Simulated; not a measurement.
# Ge2Cd2P4Cl, PBE0: a self-consistent calculation at fixed positions

Program: an electronic-structure code (development build), plane waves with its own PAW datasets. The cell is a crystal's, with a point defect. It was generated, and needn't be a real material.

## Input

Lengths are in Å, energies in eV and positions fractional. Keys for the starting density, mixing and convergence are left out.

```yaml
crystal:
  lattice:
    - [-0.027536, 6.200044, -0.020322]
    - [5.98407, -0.027536, 0.063707]
    - [2.918507, 3.105317, -5.620293]
  atoms:
    - { symbol: Ge, position: [0.501455, 0.516899, 0.021356] }
    - { symbol: Ge, position: [0.238712, 0.746486, 0.507304] }
    - { symbol: Cd, position: [0.999009, 0.001776, 0.001751] }
    - { symbol: Cd, position: [0.771729, 0.244931, 0.493296] }
    - { symbol: P, position: [0.377353, 0.426115, 0.720527] }
    - { symbol: P, position: [0.572747, 0.095247, 0.271395] }
    - { symbol: P, position: [0.889024, 0.820039, 0.756479] }
    - { symbol: P, position: [0.163084, 0.610011, 0.272478] }
    - { symbol: Cl, position: [0.998047, 0.456867, 0.056383] }
kpoints:
  mp_grid: { grid: [2, 2, 2], shift: [0, 0, 0] }
magnetization:
  spin_polarized: false
scf:
  occupations: { method: fermi_dirac }
hamiltonian:
  pseudopotentials: { kind: paw }
  xc: pbe0
total_charge: 2
basis:
  ecutwfc: 420
```

## Result

The hybrid ran on the mesh above. Its free energy and density were then corrected to a 4×4×3 mesh, by adding the change that a PBE run showed between the two meshes.

- Free energy: -29223.0976 eV per cell, -3247.0108 eV per atom (its zero depends on the PAW datasets)
- Valence electrons: 93
- k-points at the start of the run: 8
- Spin: not polarised

Electrons near each atom are the smooth valence density's integral over a sphere (radii in Å: Ge 1.40, Cd 1.40, P 1.39, Cl 1.28). The spheres may overlap, only waves up to 11 Å⁻¹ are summed, and the values aren't ionic charges.

| Atom | Electrons |
|---|---|
| Ge 1 | 12.69 |
| Ge 2 | 13.12 |
| Cd 3 | 18.52 |
| Cd 4 | 18.62 |
| P 5 | 4.11 |
| P 6 | 4.21 |
| P 7 | 4.33 |
| P 8 | 4.39 |
| Cl 9 | 6.21 |

Long-wave Fourier components of the smooth valence density, as its integral over the cell times exp(-iG·r), in electrons:

| h k l | d, Å | Re | Im |
|---|---|---|---|
| 0 0 1 | 5.641 | 3.66 | -4.00 |
| 1 0 1 | 5.448 | 8.10 | -3.00 |
| 1 0 0 | 5.418 | 12.9 | 3.68 |
| 0 1 0 | 5.333 | -1.09 | -3.69 |
| 0 1 1 | 5.240 | -2.23 | 6.67 |
| 1 -1 0 | 4.324 | -4.91 | 5.02 |
| 1 1 1 | 4.286 | -5.24 | -2.15 |
| 1 -1 1 | 3.465 | 47.4 | 8.49 |
| 1 1 0 | 3.430 | 44.9 | 5.48 |
| 1 -1 -1 | 3.400 | 44.3 | -8.31 |
| 1 1 2 | 3.395 | 45.0 | -11.2 |
| 1 0 2 | 3.225 | 8.07 | 5.39 |
| 0 1 -1 | 3.215 | 3.07 | 2.78 |
| 1 0 -1 | 3.206 | 5.20 | -3.89 |

This state isn't known to be the ground state.
